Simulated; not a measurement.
# N2C2S2, a composed functional: a self-consistent calculation at fixed positions

Program: an electronic-structure code (development build), plane waves with its own PAW datasets. The cell is a crystal's, with a point defect. It was generated, and needn't be a real material.

## Input

Lengths are in Å, energies in eV and positions fractional. Keys for the starting density, mixing and convergence are left out.

```yaml
crystal:
  lattice:
    - [-0.01757, 3.840067, -0.069317]
    - [5.399346, -1.944555, -0.019008]
    - [1.696548, 0.099602, -6.177787]
  atoms:
    - { symbol: "N", position: [0.856912, 0.715427, 0.824014] }
    - { symbol: "N", position: [0.145578, 0.287827, 0.170194] }
    - { symbol: C, position: [0.753628, 0.507572, 0.77103] }
    - { symbol: C, position: [0.248926, 0.490511, 0.227687] }
    - { symbol: S, position: [0.625577, 0.246497, 0.729014] }
    - { symbol: S, position: [0.375271, 0.749302, 0.273934] }
kpoints:
  mp_grid: { grid: [5, 4, 3], shift: [0.0, 0.5, 0.5] }
magnetization:
  spin_polarized: false
scf:
  occupations: { method: gaussian, width: 0.0538 }
  lower_state_search: "off"
hamiltonian:
  pseudopotentials: { kind: paw }
  xc: { exchange: r2scan, correlation: pbe }
basis:
  ecutwfc: 500
```

## Result

- Free energy: -3078.2497 eV per cell, -513.0416 eV per atom (its zero depends on the PAW datasets)
- Energy extrapolated to zero smearing: -3078.2382 eV per cell
- Valence electrons: 30
- k-points at the start of the run: 30
- Spin: not polarised

Electrons near each atom are the smooth valence density's integral over a sphere (radii in Å: N 1.02, C 1.06, S 1.32). The spheres may overlap, only waves up to 11 Å⁻¹ are summed, and the values aren't ionic charges.

| Atom | Electrons |
|---|---|
| N 1 | 4.99 |
| N 2 | 5.02 |
| C 3 | 4.79 |
| C 4 | 4.83 |
| S 5 | 5.73 |
| S 6 | 5.73 |

Long-wave Fourier components of the smooth valence density, as the integral over the cell of the density times exp(-iG·r), in electrons:

| h k l | d, Å | Re | Im |
|---|---|---|---|
| 0 0 1 | 6.158 | 3.88 | 0.09 |
| 0 1 0 | 5.183 | -8.24 | -0.02 |
| 0 1 1 | 4.643 | -1.13 | -0.05 |
| 1 -1 0 | 3.621 | 0.39 | 0.09 |
| 1 0 0 | 3.578 | 0.27 | -0.03 |
| 0 1 -1 | 3.518 | -0.96 | -0.31 |
| 1 0 1 | 3.281 | -11.2 | 0.03 |
| 1 -1 -1 | 3.210 | -10.8 | 0.15 |
| 0 0 2 | 3.079 | -13.2 | -0.09 |
| 1 -1 1 | 3.040 | 15.2 | -0.01 |
| 0 1 2 | 3.039 | -1.71 | -0.05 |
| 1 0 -1 | 2.935 | 14.6 | -0.20 |
| 0 2 1 | 2.665 | 1.13 | 0.02 |
| 1 -2 0 | 2.592 | -2.66 | -0.14 |

This state isn't known to be the ground state.
